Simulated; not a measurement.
# Au4Cl4, PBE: a self-consistent calculation at fixed positions

Program: an electronic-structure code (development build), plane waves with its own PAW datasets. The cell is a known structure type with other elements put in, at an estimated volume. It was generated, and needn't be a real material.

## Input

Lengths are in Å, energies in eV and positions fractional. Keys for the starting density, mixing and convergence are left out.

```yaml
crystal:
  lattice:
    - [3.90723, 0.0, 0.0]
    - [0.0, 3.90723, 0.0]
    - [0.0, 0.0, 12.332476]
  atoms:
    - { symbol: Au, position: [0.0, 0.0, 0.0] }
    - { symbol: Au, position: [0.5, 0.0, 0.5] }
    - { symbol: Au, position: [0.5, 0.5, 0.0] }
    - { symbol: Au, position: [0.0, 0.5, 0.5] }
    - { symbol: Cl, position: [0.25, 0.25, 0.153] }
    - { symbol: Cl, position: [0.25, 0.25, 0.653] }
    - { symbol: Cl, position: [0.75, 0.75, 0.347] }
    - { symbol: Cl, position: [0.75, 0.75, 0.847] }
kpoints:
  mp_grid: { grid: [5, 5, 2], shift: [0.0, 0.0, 0.5] }
magnetization:
  spin_polarized: false
scf:
  occupations: { method: fermi_dirac }
  lower_state_search: "off"
hamiltonian:
  pseudopotentials: { kind: paw }
  xc: pbe
basis:
  ecutwfc: 420
```

## Result

- Free energy: -56916.1767 eV per cell, -7114.5221 eV per atom (its zero depends on the PAW datasets)
- Energy extrapolated to zero smearing: -56916.1766 eV per cell
- Valence electrons: 104
- k-points at the start of the run: 6
- Spin: not polarised

Electrons near each atom are the smooth valence density's integral over a sphere (radii in Å: Au 1.40, Cl 1.28). The spheres may overlap, only waves up to 11 Å⁻¹ are summed, and the values aren't ionic charges.

| Atom | Electrons |
|---|---|
| Au 1 | 17.99 |
| Au 2 | 17.99 |
| Au 3 | 17.99 |
| Au 4 | 17.99 |
| Cl 5 | 6.28 |
| Cl 6 | 6.28 |
| Cl 7 | 6.28 |
| Cl 8 | 6.28 |

Long-wave Fourier components of the smooth valence density, as its integral over the cell times exp(-iG·r), in electrons:

| h k l | d, Å | Re | Im |
|---|---|---|---|
| 0 0 2 | 6.166 | 58.7 | 0.00 |
| 0 1 2 | 3.300 | -14.6 | 0.00 |
| 0 1 -2 | 3.300 | 14.6 | 0.00 |
| 1 0 2 | 3.300 | -14.6 | 0.00 |
| 1 0 -2 | 3.300 | 14.6 | 0.00 |
| 0 0 4 | 3.083 | 36.9 | 0.00 |
| 1 1 0 | 2.763 | -11.9 | 0.00 |
| 1 -1 0 | 2.763 | 11.9 | 0.00 |
| 1 1 1 | 2.696 | 42.1 | 0.00 |
| 1 1 -1 | 2.696 | 42.1 | 0.00 |
| 1 -1 1 | 2.696 | 42.1 | 0.00 |
| 1 -1 -1 | 2.696 | 42.1 | 0.00 |
| 1 1 2 | 2.521 | 3.55 | 0.00 |
| 1 1 -2 | 2.521 | 3.55 | 0.00 |

This state isn't known to be the ground state.
